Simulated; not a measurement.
# Fe2V4O8, PBEsol: a self-consistent calculation at fixed positions

Program: an electronic-structure code (development build), plane waves with its own PAW datasets. The cell is a known structure type with other elements put in, at an estimated volume. It was generated, and needn't be a real material.

## Input

Lengths are in Å, energies in eV and positions fractional. Keys for the starting density, mixing and convergence are left out.

```yaml
crystal:
  lattice:
    - [0.0, 3.99264708, 3.99264708]
    - [3.99264708, 0.0, 3.99264708]
    - [3.99264708, 3.99264708, 0.0]
  atoms:
    - { symbol: Fe, position: [0.0, 0.0, 0.0] }
    - { symbol: Fe, position: [0.25, 0.25, 0.25] }
    - { symbol: V, position: [0.625, 0.625, 0.625] }
    - { symbol: V, position: [0.125, 0.625, 0.625] }
    - { symbol: V, position: [0.625, 0.625, 0.125] }
    - { symbol: V, position: [0.625, 0.125, 0.625] }
    - { symbol: O, position: [0.376, 0.376, 0.376] }
    - { symbol: O, position: [0.378, 0.874, 0.874] }
    - { symbol: O, position: [0.376, 0.376, 0.872] }
    - { symbol: O, position: [0.874, 0.378, 0.874] }
    - { symbol: O, position: [0.872, 0.376, 0.376] }
    - { symbol: O, position: [0.874, 0.874, 0.874] }
    - { symbol: O, position: [0.376, 0.872, 0.376] }
    - { symbol: O, position: [0.874, 0.874, 0.378] }
kpoints:
  mp_grid: { grid: [4, 4, 4], shift: [0.0, 0.0, 0.0] }
magnetization:
  spin_polarized: false
scf:
  occupations: { method: fermi_dirac }
  lower_state_search: "off"
hamiltonian:
  pseudopotentials: { kind: paw }
  xc: pbesol
basis:
  ecutwfc: 420
```

## Result

- Free energy: -24929.6885 eV per cell, -1780.6920 eV per atom (its zero depends on the PAW datasets)
- Energy extrapolated to zero smearing: -24929.4334 eV per cell
- Valence electrons: 132
- k-points at the start of the run: 8
- Spin: not polarised

Electrons near each atom are the smooth valence density's integral over a sphere (radii in Å: Fe 1.40, V 1.40, O 0.95). The spheres may overlap, only waves up to 11 Å⁻¹ are summed, and the values aren't ionic charges.

| Atom | Electrons |
|---|---|
| Fe 1 | 17.88 |
| Fe 2 | 17.88 |
| V 3 | 13.25 |
| V 4 | 13.25 |
| V 5 | 13.25 |
| V 6 | 13.25 |
| O 7 | 5.84 |
| O 8 | 5.84 |
| O 9 | 5.84 |
| O 10 | 5.84 |
| O 11 | 5.84 |
| O 12 | 5.84 |
| O 13 | 5.84 |
| O 14 | 5.84 |

Long-wave Fourier components of the smooth valence density, as its integral over the cell times exp(-iG·r), in electrons:

| h k l | d, Å | Re | Im |
|---|---|---|---|
| 0 0 1 | 4.610 | -1.50 | 1.50 |
| 0 1 0 | 4.610 | -1.50 | 1.50 |
| 1 0 0 | 4.610 | -1.50 | 1.50 |
| 1 1 1 | 4.610 | -1.50 | -1.50 |
| 0 1 -1 | 2.823 | 22.0 | 0.00 |
| 1 0 -1 | 2.823 | 22.0 | 0.00 |
| 1 1 2 | 2.823 | 22.0 | 0.00 |
| 1 2 1 | 2.823 | 22.0 | 0.00 |
| 1 -1 0 | 2.823 | 22.0 | 0.00 |
| 2 1 1 | 2.823 | 22.0 | 0.00 |
| 0 1 2 | 2.408 | 19.7 | 19.7 |
| 0 2 1 | 2.408 | 19.7 | 19.7 |
| 1 0 2 | 2.408 | 19.7 | 19.7 |
| 1 1 -1 | 2.408 | 19.7 | -19.7 |

This state isn't known to be the ground state.
